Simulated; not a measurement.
# Ir6B2BiKS2, r2SCAN: a self-consistent calculation at fixed positions

Program: an electronic-structure code (development build), plane waves with its own PAW datasets. The cell is a stack of two films. It was generated, and needn't be a real material.

## Input

Lengths are in Å, energies in eV and positions fractional. Keys for the starting density, mixing and convergence are left out.

```yaml
crystal:
  lattice:
    - [4.172854, 0.048239, 0.038969]
    - [2.128201, 3.718069, -0.01592]
    - [0.145193, -0.15232, 15.438299]
  atoms:
    - { symbol: Ir, position: [0.727234, 0.580876, 0.292169] }
    - { symbol: Ir, position: [0.048493, 0.888586, 0.039936] }
    - { symbol: Ir, position: [0.719439, 0.546797, 0.454751] }
    - { symbol: Ir, position: [0.034996, 0.926517, 0.201056] }
    - { symbol: Ir, position: [0.403811, 0.256114, 0.125876] }
    - { symbol: Ir, position: [0.407085, 0.217801, 0.376407] }
    - { symbol: B, position: [0.744328, 0.573869, 0.124391] }
    - { symbol: B, position: [0.034687, 0.915519, 0.369576] }
    - { symbol: Bi, position: [0.28065, 0.125099, 0.684123] }
    - { symbol: K, position: [0.578104, 0.479494, 0.91964] }
    - { symbol: S, position: [0.901864, 0.812431, 0.781499] }
    - { symbol: S, position: [0.575369, 0.477592, 0.589118] }
kpoints:
  mp_grid: { grid: [5, 5, 2], shift: [0.5, 0.0, 0.0] }
magnetization:
  spin_polarized: false
scf:
  occupations: { method: cold, width: 0.0498 }
  lower_state_search: "off"
hamiltonian:
  pseudopotentials: { kind: paw }
  xc: r2scan
basis:
  ecutwfc: 500
```

## Result

- Free energy: -87763.7554 eV per cell, -7313.6463 eV per atom (its zero depends on the PAW datasets)
- Energy extrapolated to zero smearing: -87763.7547 eV per cell
- Valence electrons: 144
- k-points at the start of the run: 26
- Spin: not polarised

Electrons near each atom are the smooth valence density's integral over a sphere (radii in Å: Ir 1.40, B 1.15, Bi 1.40, K 1.40, S 1.32). The spheres may overlap, only waves up to 11 Å⁻¹ are summed, and the values aren't ionic charges.

| Atom | Electrons |
|---|---|
| Ir 1 | 15.93 |
| Ir 2 | 15.94 |
| Ir 3 | 16.02 |
| Ir 4 | 15.99 |
| Ir 5 | 15.95 |
| Ir 6 | 15.93 |
| B 7 | 2.38 |
| B 8 | 2.39 |
| Bi 9 | 12.60 |
| K 10 | 7.94 |
| S 11 | 5.26 |
| S 12 | 5.48 |

Long-wave Fourier components of the smooth valence density, as its integral over the cell times exp(-iG·r), in electrons:

| h k l | d, Å | Re | Im |
|---|---|---|---|
| 0 0 1 | 15.434 | -1.26 | -42.0 |
| 0 0 2 | 7.717 | -6.73 | -5.98 |
| 0 0 3 | 5.145 | 8.89 | -20.8 |
| 0 0 4 | 3.858 | -9.10 | 11.6 |
| 0 1 0 | 3.693 | -1.41 | -4.43 |
| 1 1 0 | 3.669 | 3.32 | -3.01 |
| 0 1 -1 | 3.607 | 15.0 | 4.91 |
| 1 0 0 | 3.597 | -6.29 | 2.34 |
| 0 1 1 | 3.575 | 17.9 | 9.15 |
| 1 1 1 | 3.575 | 25.9 | 17.6 |
| 1 1 -1 | 3.564 | 15.6 | 23.4 |
| 1 0 1 | 3.523 | 21.6 | -13.1 |
| 1 0 -1 | 3.483 | 7.97 | -9.55 |
| 0 1 -2 | 3.357 | -6.84 | 22.0 |

This state isn't known to be the ground state.
